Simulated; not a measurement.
# SCSnH3Cl3, r2SCAN: a self-consistent calculation at fixed positions

Program: an electronic-structure code (development build), plane waves with its own PAW datasets. The system is an isolated atom, molecule or cluster in a periodic box.

## Input

Lengths are in Å, energies in eV and positions fractional. Keys for the starting density, mixing and convergence are left out.

```yaml
crystal:
  lattice:
    - [12.156982, 0.0, 0.0]
    - [0.0, 12.401367, 0.0]
    - [0.0, 0.0, 14.049835]
  atoms:
    - { symbol: S, position: [0.586054894, 0.500702182, 0.682108371] }
    - { symbol: C, position: [0.537613144, 0.579387492, 0.578963311] }
    - { symbol: Sn, position: [0.525341361, 0.47071523, 0.460765708] }
    - { symbol: H, position: [0.50254711, 0.4282893, 0.684130095] }
    - { symbol: H, position: [0.594179231, 0.642142696, 0.565056071] }
    - { symbol: Cl, position: [0.407200596, 0.634897673, 0.606676861] }
    - { symbol: Cl, position: [0.365051117, 0.357857304, 0.47840987] }
    - { symbol: H, position: [0.634948883, 0.392488176, 0.449452415] }
    - { symbol: Cl, position: [0.502414562, 0.577079974, 0.315869905] }
kpoints:
  mp_grid: { grid: [1, 1, 1], shift: [0.0, 0.0, 0.0] }
magnetization:
  spin_polarized: false
scf:
  occupations: { method: fermi_dirac }
  lower_state_search: "off"
hamiltonian:
  pseudopotentials: { kind: paw }
  xc: r2scan
basis:
  ecutwfc: 500
```

## Result

- Free energy: -10496.7513 eV per cell, -1166.3057 eV per atom (its zero depends on the PAW datasets)
- Energy extrapolated to zero smearing: -10496.7513 eV per cell
- Valence electrons: 48
- k-points at the start of the run: 1
- Spin: not polarised

Electrons near each atom are the smooth valence density's integral over a sphere (radii in Å: S 1.32, C 1.06, Sn 1.40, H 0.66, Cl 1.28). The spheres may overlap, only waves up to 11 Å⁻¹ are summed, and the values aren't ionic charges.

| Atom | Electrons |
|---|---|
| S 1 | 5.61 |
| C 2 | 4.23 |
| Sn 3 | 12.38 |
| H 4 | 0.75 |
| H 5 | 0.91 |
| Cl 6 | 6.36 |
| Cl 7 | 6.18 |
| H 8 | 0.67 |
| Cl 9 | 6.17 |

Long-wave Fourier components of the smooth valence density, as its integral over the cell times exp(-iG·r), in electrons:

| h k l | d, Å | Re | Im |
|---|---|---|---|
| 0 0 1 | 14.050 | -35.8 | 1.74 |
| 0 1 0 | 12.401 | -39.1 | 2.10 |
| 1 0 0 | 12.157 | -41.0 | -1.60 |
| 0 1 1 | 9.298 | 26.3 | -0.18 |
| 0 1 -1 | 9.298 | 31.2 | 1.83 |
| 1 0 1 | 9.193 | 29.4 | 2.10 |
| 1 0 -1 | 9.193 | 31.1 | 3.28 |
| 1 1 0 | 8.681 | 32.8 | -4.09 |
| 1 -1 0 | 8.681 | 35.1 | 1.98 |
| 1 1 1 | 7.385 | -20.5 | 1.69 |
| 1 1 -1 | 7.385 | -26.1 | -1.59 |
| 1 -1 1 | 7.385 | -26.8 | -2.21 |
| 1 -1 -1 | 7.385 | -26.1 | 0.93 |
| 0 0 2 | 7.025 | 13.2 | -1.55 |

This state isn't known to be the ground state.
